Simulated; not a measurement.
# KBr, HSE06: a self-consistent calculation at fixed positions

Program: an electronic-structure code (development build), plane waves with its own PAW datasets. The cell matches entry 9009734 of the Crystallography Open Database, at 1.001 times its volume per atom.

## Input

Lengths are in Å, energies in eV and positions fractional. Keys for the starting density, mixing and convergence are left out.

```yaml
crystal:
  lattice:
    - [0.0, 3.293697, 3.293697]
    - [3.293697, 0.0, 3.293697]
    - [3.293697, 3.293697, 0.0]
  atoms:
    - { symbol: K, position: [0.0, 0.0, 0.0] }
    - { symbol: Br, position: [0.5, 0.5, 0.5] }
kpoints:
  mp_grid: { grid: [3, 3, 3], shift: [0, 0, 0] }
magnetization:
  spin_polarized: false
scf:
  occupations: { method: fermi_dirac }
hamiltonian:
  pseudopotentials: { kind: paw }
  xc: hse06
basis:
  ecutwfc: 420
```

## Result

The hybrid ran on the mesh above. Its free energy and density were then corrected to a 5×5×5 mesh, by adding the change that a PBE run showed between the two meshes.

- Free energy: -4327.4036 eV per cell, -2163.7018 eV per atom (its zero depends on the PAW datasets)
- Valence electrons: 16
- k-points at the start of the run: 4
- Spin: not polarised

Electrons near each atom are the smooth valence density's integral over a sphere (radii in Å: K 1.40, Br 1.40). The spheres may overlap, only waves up to 11 Å⁻¹ are summed, and the values aren't ionic charges.

| Atom | Electrons |
|---|---|
| K 1 | 7.82 |
| Br 2 | 6.13 |

Long-wave Fourier components of the smooth valence density, as its integral over the cell times exp(-iG·r), in electrons:

| h k l | d, Å | Re | Im |
|---|---|---|---|
| 0 0 1 | 3.803 | 1.88 | 0.00 |
| 0 1 0 | 3.803 | 1.88 | 0.00 |
| 1 0 0 | 3.803 | 1.88 | 0.00 |
| 1 1 1 | 3.803 | 1.88 | 0.00 |
| 0 1 1 | 3.294 | 8.89 | 0.00 |
| 1 0 1 | 3.294 | 8.89 | 0.00 |
| 1 1 0 | 3.294 | 8.89 | 0.00 |
| 0 1 -1 | 2.329 | 5.25 | 0.00 |
| 1 0 -1 | 2.329 | 5.25 | 0.00 |
| 1 1 2 | 2.329 | 5.25 | 0.00 |
| 1 2 1 | 2.329 | 5.25 | 0.00 |
| 1 -1 0 | 2.329 | 5.25 | 0.00 |
| 2 1 1 | 2.329 | 5.25 | 0.00 |
| 0 1 2 | 1.986 | 2.24 | 0.00 |

This state isn't known to be the ground state.
